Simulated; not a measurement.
# TiS2, PBE: a self-consistent calculation at fixed positions

Program: an electronic-structure code (development build), plane waves with its own PAW datasets. The cell is a known structure type with other elements put in, at an estimated volume. It was generated, and needn't be a real material.

## Input

Lengths are in Å, energies in eV and positions fractional. Keys for the starting density, mixing and convergence are left out.

```yaml
crystal:
  lattice:
    - [3.34628, 0.0, 0.0]
    - [-1.67314, 2.897965, 0.0]
    - [0.0, 0.0, 5.678162]
  atoms:
    - { symbol: Ti, position: [0.0, 0.0, 0.0] }
    - { symbol: S, position: [0.3333, 0.6667, 0.25] }
    - { symbol: S, position: [0.6667, 0.3333, 0.75] }
kpoints:
  mp_grid: { grid: [6, 6, 3], shift: [0.0, 0.0, 0.5] }
magnetization:
  spin_polarized: false
scf:
  occupations: { method: fermi_dirac }
  lower_state_search: "off"
hamiltonian:
  pseudopotentials: { kind: paw }
  xc: pbe
basis:
  ecutwfc: 420
```

## Result

- Free energy: -4307.6223 eV per cell, -1435.8741 eV per atom (its zero depends on the PAW datasets)
- Energy extrapolated to zero smearing: -4307.6102 eV per cell
- Valence electrons: 24
- k-points at the start of the run: 34
- Spin: not polarised

Electrons near each atom are the smooth valence density's integral over a sphere (radii in Å: Ti 1.40, S 1.32). The spheres may overlap, only waves up to 11 Å⁻¹ are summed, and the values aren't ionic charges.

| Atom | Electrons |
|---|---|
| Ti 1 | 11.21 |
| S 2 | 5.40 |
| S 3 | 5.40 |

Long-wave Fourier components of the smooth valence density, as its integral over the cell times exp(-iG·r), in electrons:

| h k l | d, Å | Re | Im |
|---|---|---|---|
| 0 0 1 | 5.678 | 10.1 | 0.00 |
| 0 1 0 | 2.898 | 4.56 | 0.00 |
| 1 0 0 | 2.898 | 4.56 | 0.00 |
| 1 -1 0 | 2.898 | 4.56 | 0.00 |
| 0 0 2 | 2.839 | 2.19 | 0.00 |
| 0 1 1 | 2.581 | 9.65 | 0.00 |
| 0 1 -1 | 2.581 | 2.94 | 0.00 |
| 1 0 1 | 2.581 | 2.94 | 0.00 |
| 1 0 -1 | 2.581 | 9.65 | 0.00 |
| 1 -1 1 | 2.581 | 9.65 | 0.00 |
| 1 -1 -1 | 2.581 | 2.94 | 0.00 |
| 0 1 2 | 2.028 | 5.88 | 0.00 |
| 0 1 -2 | 2.028 | 5.62 | 0.00 |
| 1 0 2 | 2.028 | 5.62 | 0.00 |

This state isn't known to be the ground state.
